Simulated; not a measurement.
# Hf10Pt6, PBE: a self-consistent calculation at fixed positions

Program: an electronic-structure code (development build), plane waves with its own PAW datasets. The cell is a known structure type with other elements put in, then strained and with its atoms displaced. It was generated, and needn't be a real material.

## Input

Lengths are in Å, energies in eV and positions fractional. Keys for the starting density, mixing and convergence are left out.

```yaml
crystal:
  lattice:
    - [7.800725, -0.064308, -0.107731]
    - [-3.956055, 6.90449, 0.012124]
    - [-0.077201, -0.03454, 5.521492]
  atoms:
    - { symbol: Hf, position: [0.242916, 0.002194, 0.240578] }
    - { symbol: Hf, position: [0.23049, 0.238105, 0.743004] }
    - { symbol: Hf, position: [0.989241, 0.245174, 0.233938] }
    - { symbol: Hf, position: [0.761106, 0.006499, 0.743344] }
    - { symbol: Hf, position: [0.761665, 0.755458, 0.244889] }
    - { symbol: Hf, position: [0.999313, 0.756403, 0.762193] }
    - { symbol: Hf, position: [0.337032, 0.67587, 0.012817] }
    - { symbol: Hf, position: [0.665908, 0.32752, 0.516577] }
    - { symbol: Hf, position: [0.67454, 0.343687, 0.994707] }
    - { symbol: Hf, position: [0.326536, 0.664453, 0.514075] }
    - { symbol: Pt, position: [0.586401, 0.988053, 0.249389] }
    - { symbol: Pt, position: [0.630702, 0.611098, 0.742189] }
    - { symbol: Pt, position: [0.981401, 0.595151, 0.247078] }
    - { symbol: Pt, position: [0.399808, 0.014092, 0.765772] }
    - { symbol: Pt, position: [0.405345, 0.401345, 0.247872] }
    - { symbol: Pt, position: [0.997146, 0.399122, 0.752361] }
kpoints:
  mp_grid: { grid: [3, 3, 3], shift: [0.5, 0.0, 0.5] }
magnetization:
  spin_polarized: false
scf:
  occupations: { method: cold, width: 0.2155 }
  lower_state_search: "off"
hamiltonian:
  pseudopotentials: { kind: paw }
  xc: pbe
basis:
  ecutwfc: 420
```

## Result

- Free energy: -232362.9600 eV per cell, -14522.6850 eV per atom (its zero depends on the PAW datasets)
- Energy extrapolated to zero smearing: -232362.9640 eV per cell
- Valence electrons: 368
- k-points at the start of the run: 14
- Spin: not polarised

Electrons near each atom are the smooth valence density's integral over a sphere (radii in Å: Hf 1.40, Pt 1.40). The spheres may overlap, only waves up to 11 Å⁻¹ are summed, and the values aren't ionic charges.

| Atom | Electrons |
|---|---|
| Hf 1 | 23.96 |
| Hf 2 | 23.94 |
| Hf 3 | 23.95 |
| Hf 4 | 23.97 |
| Hf 5 | 24.01 |
| Hf 6 | 24.10 |
| Hf 7 | 24.32 |
| Hf 8 | 24.39 |
| Hf 9 | 24.45 |
| Hf 10 | 24.25 |
| Pt 11 | 17.29 |
| Pt 12 | 17.31 |
| Pt 13 | 17.34 |
| Pt 14 | 17.30 |
| Pt 15 | 17.21 |
| Pt 16 | 17.36 |

Long-wave Fourier components of the smooth valence density, as its integral over the cell times exp(-iG·r), in electrons:

| h k l | d, Å | Re | Im |
|---|---|---|---|
| 0 1 0 | 6.871 | -15.2 | -0.06 |
| 1 -1 0 | 6.831 | -18.1 | -5.28 |
| 1 0 0 | 6.734 | -10.6 | 5.88 |
| 0 0 1 | 5.520 | 5.82 | 3.27 |
| 1 0 -1 | 4.334 | 5.38 | -3.63 |
| 1 -1 -1 | 4.332 | -3.26 | -2.64 |
| 0 1 -1 | 4.330 | -3.12 | 1.83 |
| 0 1 1 | 4.277 | 5.66 | 2.56 |
| 1 -1 1 | 4.255 | 0.35 | -3.72 |
| 1 0 1 | 4.207 | 0.60 | 2.69 |
| 1 -2 0 | 3.979 | 8.58 | 0.55 |
| 1 1 0 | 3.921 | 6.19 | -7.36 |
| 2 -1 0 | 3.899 | 14.7 | 2.46 |
| 0 2 0 | 3.436 | -37.5 | -2.41 |

This state isn't known to be the ground state.
